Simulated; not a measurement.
# Ir8Gd4, r2SCAN: a self-consistent calculation at fixed positions

Program: an electronic-structure code (development build), plane waves with its own PAW datasets. The cell is a known structure type with other elements put in, at an estimated volume. It was generated, and needn't be a real material.

## Input

Lengths are in Å, energies in eV and positions fractional. Keys for the starting density, mixing and convergence are left out.

```yaml
crystal:
  lattice:
    - [5.39523, 0.0, 0.0]
    - [-2.697615, 4.672407, 0.0]
    - [0.0, 0.0, 8.964663]
  atoms:
    - { symbol: Ir, position: [0.0, 0.0, 0.0] }
    - { symbol: Ir, position: [0.0, 0.0, 0.5] }
    - { symbol: Ir, position: [0.833, 0.666, 0.25] }
    - { symbol: Ir, position: [0.167, 0.833, 0.75] }
    - { symbol: Ir, position: [0.334, 0.167, 0.25] }
    - { symbol: Ir, position: [0.167, 0.334, 0.75] }
    - { symbol: Ir, position: [0.833, 0.167, 0.25] }
    - { symbol: Ir, position: [0.666, 0.833, 0.75] }
    - { symbol: Gd, position: [0.3333, 0.6667, 0.063] }
    - { symbol: Gd, position: [0.6666, 0.3333, 0.563] }
    - { symbol: Gd, position: [0.3333, 0.6667, 0.437] }
    - { symbol: Gd, position: [0.6667, 0.3334, 0.937] }
kpoints:
  mp_grid: { grid: [4, 4, 2], shift: [0.0, 0.0, 0.5] }
magnetization:
  spin_polarized: false
scf:
  occupations: { method: fermi_dirac, width: 0.015 }
  lower_state_search: standard
hamiltonian:
  pseudopotentials: { kind: paw }
  xc: r2scan
basis:
  ecutwfc: 500
```

## Result

- Free energy: -132951.0334 eV per cell, -11079.2528 eV per atom (its zero depends on the PAW datasets)
- Energy extrapolated to zero smearing: -132951.0200 eV per cell
- Valence electrons: 208
- k-points at the start of the run: 10
- Spin: not polarised

Electrons near each atom are the smooth valence density's integral over a sphere (radii in Å: Ir 1.40, Gd 1.40). The spheres may overlap, only waves up to 11 Å⁻¹ are summed, and the values aren't ionic charges.

| Atom | Electrons |
|---|---|
| Ir 1 | 16.01 |
| Ir 2 | 16.01 |
| Ir 3 | 16.04 |
| Ir 4 | 16.04 |
| Ir 5 | 16.04 |
| Ir 6 | 16.04 |
| Ir 7 | 16.04 |
| Ir 8 | 16.04 |
| Gd 9 | 15.89 |
| Gd 10 | 15.89 |
| Gd 11 | 15.89 |
| Gd 12 | 15.89 |

Long-wave Fourier components of the smooth valence density, as the integral over the cell of the density times exp(-iG·r), in electrons:

| h k l | d, Å | Re | Im |
|---|---|---|---|
| 1 0 0 | 4.672 | 12.4 | 0.00 |
| 0 1 0 | 4.672 | 12.4 | 0.00 |
| 1 -1 0 | 4.672 | 12.3 | -0.01 |
| 0 0 2 | 4.482 | -14.5 | 0.00 |
| 0 1 1 | 4.143 | -4.58 | 0.00 |
| 0 1 -1 | 4.143 | 4.56 | 0.01 |
| 1 0 1 | 4.143 | 4.58 | 0.00 |
| 1 0 -1 | 4.143 | -4.56 | 0.01 |
| 1 -1 1 | 4.143 | -4.57 | 0.01 |
| 1 -1 -1 | 4.143 | 4.57 | -0.01 |
| 0 1 2 | 3.235 | -4.72 | 0.00 |
| 0 1 -2 | 3.235 | -4.71 | 0.01 |
| 1 0 2 | 3.235 | -4.72 | 0.00 |
| 1 0 -2 | 3.235 | -4.71 | -0.01 |

This state isn't known to be the ground state. Spin polarisation was switched off, and a magnetic state may lie much lower.
